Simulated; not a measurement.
# PbMnO3, r2SCAN with spin-orbit coupling: a self-consistent calculation at fixed positions

Program: an electronic-structure code (development build), plane waves with its own PAW datasets. The cell is a known structure type with other elements put in, at an estimated volume. It was generated, and needn't be a real material.

## Input

Lengths are in Å, energies in eV and positions fractional. Keys for the starting density, mixing and convergence are left out.

```yaml
crystal:
  lattice:
    - [3.90557, 0.0, 0.0]
    - [0.0, 3.90557, 0.0]
    - [0.0, 0.0, 3.970625]
  atoms:
    - { symbol: Pb, position: [0.0, 0.0, 0.0] }
    - { symbol: Mn, position: [0.5, 0.5, 0.523], spin: 4.5, spin_axis: [0.0, 0.0, 1.0] }
    - { symbol: O, position: [0.5, 0.5, 0.061] }
    - { symbol: O, position: [0.5, 0.0, 0.563] }
    - { symbol: O, position: [0.0, 0.5, 0.563] }
kpoints:
  mp_grid: { grid: [5, 5, 5], shift: [0.0, 0.0, 0.5] }
magnetization:
  noncollinear: true
  spin_orbit: true
scf:
  occupations: { method: gaussian, width: 0.0828 }
hamiltonian:
  pseudopotentials: { kind: paw_fr }
  xc: r2scan
basis:
  ecutwfc: 500
```

## Result

- Free energy: -17495.9226 eV per cell, -3499.1845 eV per atom (its zero depends on the PAW datasets)
- Energy extrapolated to zero smearing: -17495.9201 eV per cell
- Valence electrons: 47
- k-points at the start of the run: 20
- Spin: spinor wavefunctions
- Total spin moment of the cell: about (0.0, 0.0, 3.0) μB

Electrons near each atom are the smooth valence density's integral over a sphere (radii in Å: Pb 1.40, Mn 1.40, O 0.95). The spheres may overlap, only waves up to 11 Å⁻¹ are summed, and the values aren't ionic charges. The spin moments are the program's own, under a smooth weight round each atom that overlaps its neighbours', so an atom can show some of a neighbour's spin and they needn't add up to the total.

| Atom | Electrons | Spin moment (x, y, z), μB |
|---|---|---|
| Pb 1 | 11.79 | 0.00, 0.00, 0.00 |
| Mn 2 | 15.22 | 0.00, 0.00, 2.75 |
| O 3 | 5.67 | 0.00, 0.00, 0.27 |
| O 4 | 5.67 | 0.00, 0.00, 0.24 |
| O 5 | 5.67 | 0.00, 0.00, 0.24 |

Long-wave Fourier components of the smooth valence density, as the integral over the cell of the density times exp(-iG·r), in electrons:

| h k l | d, Å | Re | Im |
|---|---|---|---|
| 0 0 1 | 3.971 | -6.87 | 3.66 |
| 0 1 0 | 3.906 | -7.38 | 0.00 |
| 1 0 0 | 3.906 | -7.38 | 0.00 |
| 0 1 1 | 2.784 | 12.5 | 0.21 |
| 0 1 -1 | 2.784 | 12.5 | -0.21 |
| 1 0 1 | 2.784 | 12.5 | 0.21 |
| 1 0 -1 | 2.784 | 12.5 | -0.21 |
| 1 1 0 | 2.762 | 12.2 | 0.00 |
| 1 -1 0 | 2.762 | 12.2 | 0.00 |
| 1 1 1 | 2.267 | 6.82 | -2.91 |
| 1 1 -1 | 2.267 | 6.82 | 2.91 |
| 1 -1 1 | 2.267 | 6.82 | -2.91 |
| 1 -1 -1 | 2.267 | 6.82 | 2.91 |
| 0 0 2 | 1.985 | 17.7 | -8.47 |

This state isn't known to be the ground state.
